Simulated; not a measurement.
# CuBr3Rb, r2SCAN: a self-consistent calculation at fixed positions

Program: an electronic-structure code (development build), plane waves with its own PAW datasets. The cell is a known structure type with other elements put in, at an estimated volume. It was generated, and needn't be a real material.

## Input

Lengths are in Å, energies in eV and positions fractional. Keys for the starting density, mixing and convergence are left out.

```yaml
crystal:
  lattice:
    - [5.30212629, 0.0, 0.0]
    - [0.0, 5.30212629, 0.0]
    - [0.0, 0.0, 5.30212629]
  atoms:
    - { symbol: Cu, position: [0.0, 0.0, 0.0], spin: 1.0 }
    - { symbol: Br, position: [0.5, 0.0, 0.0] }
    - { symbol: Br, position: [0.0, 0.5, 0.0] }
    - { symbol: Br, position: [0.0, 0.0, 0.5] }
    - { symbol: Rb, position: [0.5, 0.5, 0.5] }
kpoints:
  mp_grid: { grid: [4, 4, 4], shift: [0.5, 0.5, 0.5] }
magnetization:
  spin_polarized: true
scf:
  occupations: { method: fermi_dirac }
hamiltonian:
  pseudopotentials: { kind: paw }
  xc: r2scan
basis:
  ecutwfc: 500
```

## Result

- Free energy: -18293.0132 eV per cell, -3658.6026 eV per atom (its zero depends on the PAW datasets)
- Energy extrapolated to zero smearing: -18292.9807 eV per cell
- Valence electrons: 49
- k-points at the start of the run: 4
- Spin: collinear, with every site's spin moment under 0.01 μB

Electrons near each atom are the smooth valence density's integral over a sphere (radii in Å: Cu 1.40, Br 1.40, Rb 1.40). The spheres may overlap, only waves up to 11 Å⁻¹ are summed, and the values aren't ionic charges.

| Atom | Electrons |
|---|---|
| Cu 1 | 18.11 |
| Br 2 | 6.07 |
| Br 3 | 6.07 |
| Br 4 | 6.07 |
| Rb 5 | 7.45 |

Long-wave Fourier components of the smooth valence density, as its integral over the cell times exp(-iG·r), in electrons:

| h k l | d, Å | Re | Im |
|---|---|---|---|
| 0 0 1 | 5.302 | 15.7 | 0.00 |
| 0 1 0 | 5.302 | 15.7 | 0.00 |
| 1 0 0 | 5.302 | 15.7 | 0.00 |
| 0 1 1 | 3.749 | 16.9 | 0.00 |
| 0 1 -1 | 3.749 | 16.9 | 0.00 |
| 1 0 1 | 3.749 | 16.9 | 0.00 |
| 1 0 -1 | 3.749 | 16.9 | 0.00 |
| 1 1 0 | 3.749 | 16.9 | 0.00 |
| 1 -1 0 | 3.749 | 16.9 | 0.00 |
| 1 1 1 | 3.061 | 1.43 | 0.00 |
| 1 1 -1 | 3.061 | 1.43 | 0.00 |
| 1 -1 1 | 3.061 | 1.43 | 0.00 |
| 1 -1 -1 | 3.061 | 1.43 | 0.00 |
| 0 0 2 | 2.651 | 23.7 | 0.00 |

This state isn't known to be the ground state.
